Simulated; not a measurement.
# O8Be6Sr2, a composed functional: a self-consistent calculation at fixed positions

Program: an electronic-structure code (development build), plane waves with its own PAW datasets. The cell is a known structure type with other elements put in, at an estimated volume, with no exact symmetry. It was generated, and needn't be a real material.

## Input

Lengths are in Å, energies in eV and positions fractional. Keys for the starting density, mixing and convergence are left out.

```yaml
crystal:
  lattice:
    - [4.76670094, -0.00123162, 0.01360356]
    - [-2.38441736, 4.05807938, 0.04742086]
    - [0.02643165, 0.12164944, 9.00059866]
  atoms:
    - { symbol: O, position: [0.677671, 0.337917, 0.237919] }
    - { symbol: O, position: [0.349686, 0.660432, 0.757632] }
    - { symbol: Be, position: [0.021859, 0.006751, 0.999878] }
    - { symbol: Be, position: [0.006812, 0.01708, 0.508109] }
    - { symbol: O, position: [0.660609, 0.003788, 0.99916] }
    - { symbol: O, position: [0.345807, 0.346796, 0.499559] }
    - { symbol: O, position: [0.004827, 0.677032, 0.008686] }
    - { symbol: O, position: [0.660351, 0.985552, 0.49386] }
    - { symbol: O, position: [0.33015, 0.340427, 0.005089] }
    - { symbol: O, position: [0.029384, 0.681887, 0.50482] }
    - { symbol: Sr, position: [0.339464, 0.658763, 0.245682] }
    - { symbol: Sr, position: [0.64006, 0.326418, 0.748885] }
    - { symbol: Be, position: [0.330279, 0.661283, 0.571213] }
    - { symbol: Be, position: [0.322616, 0.650039, 0.931551] }
    - { symbol: Be, position: [0.653968, 0.322324, 0.078928] }
    - { symbol: Be, position: [0.660104, 0.337014, 0.435559] }
kpoints:
  mp_grid: { grid: [5, 5, 2], shift: [0.0, 0.5, 0.0] }
magnetization:
  spin_polarized: false
scf:
  occupations: { method: cold, width: 0.0304 }
  lower_state_search: "off"
hamiltonian:
  pseudopotentials: { kind: paw }
  xc: { exchange: r2scan, correlation: pbesol }
basis:
  ecutwfc: 500
```

## Result

- Free energy: -12272.5942 eV per cell, -767.0371 eV per atom (its zero depends on the PAW datasets)
- Energy extrapolated to zero smearing: -12272.5942 eV per cell
- Valence electrons: 80
- k-points at the start of the run: 26
- Spin: not polarised

Electrons near each atom are the smooth valence density's integral over a sphere (radii in Å: O 0.95, Be 1.31, Sr 1.40). The spheres may overlap, only waves up to 11 Å⁻¹ are summed, and the values aren't ionic charges.

| Atom | Electrons |
|---|---|
| O 1 | 5.86 |
| O 2 | 5.83 |
| Be 3 | 4.44 |
| Be 4 | 4.07 |
| O 5 | 5.84 |
| O 6 | 5.93 |
| O 7 | 5.89 |
| O 8 | 5.88 |
| O 9 | 5.95 |
| O 10 | 5.87 |
| Sr 11 | 8.02 |
| Sr 12 | 8.02 |
| Be 13 | 4.33 |
| Be 14 | 4.34 |
| Be 15 | 4.68 |
| Be 16 | 3.47 |

Long-wave Fourier components of the smooth valence density, as the integral over the cell of the density times exp(-iG·r), in electrons:

| h k l | d, Å | Re | Im |
|---|---|---|---|
| 0 0 1 | 8.998 | 0.96 | -0.51 |
| 0 0 2 | 4.499 | 13.2 | -1.79 |
| 1 -1 0 | 4.111 | -10.4 | 0.85 |
| 1 0 0 | 4.109 | -13.8 | -1.41 |
| 0 1 0 | 4.056 | -12.0 | 0.65 |
| 1 0 1 | 3.764 | 0.81 | -0.83 |
| 1 -1 -1 | 3.751 | -0.58 | -1.32 |
| 0 1 1 | 3.736 | -0.27 | -0.35 |
| 1 -1 1 | 3.727 | -0.09 | 0.68 |
| 1 0 -1 | 3.711 | -0.49 | 1.64 |
| 0 1 -1 | 3.661 | -0.27 | -1.09 |
| 1 0 2 | 3.062 | 10.5 | -1.87 |
| 0 1 2 | 3.054 | 9.88 | 2.26 |
| 1 -1 -2 | 3.048 | 10.3 | -0.21 |

This state isn't known to be the ground state.
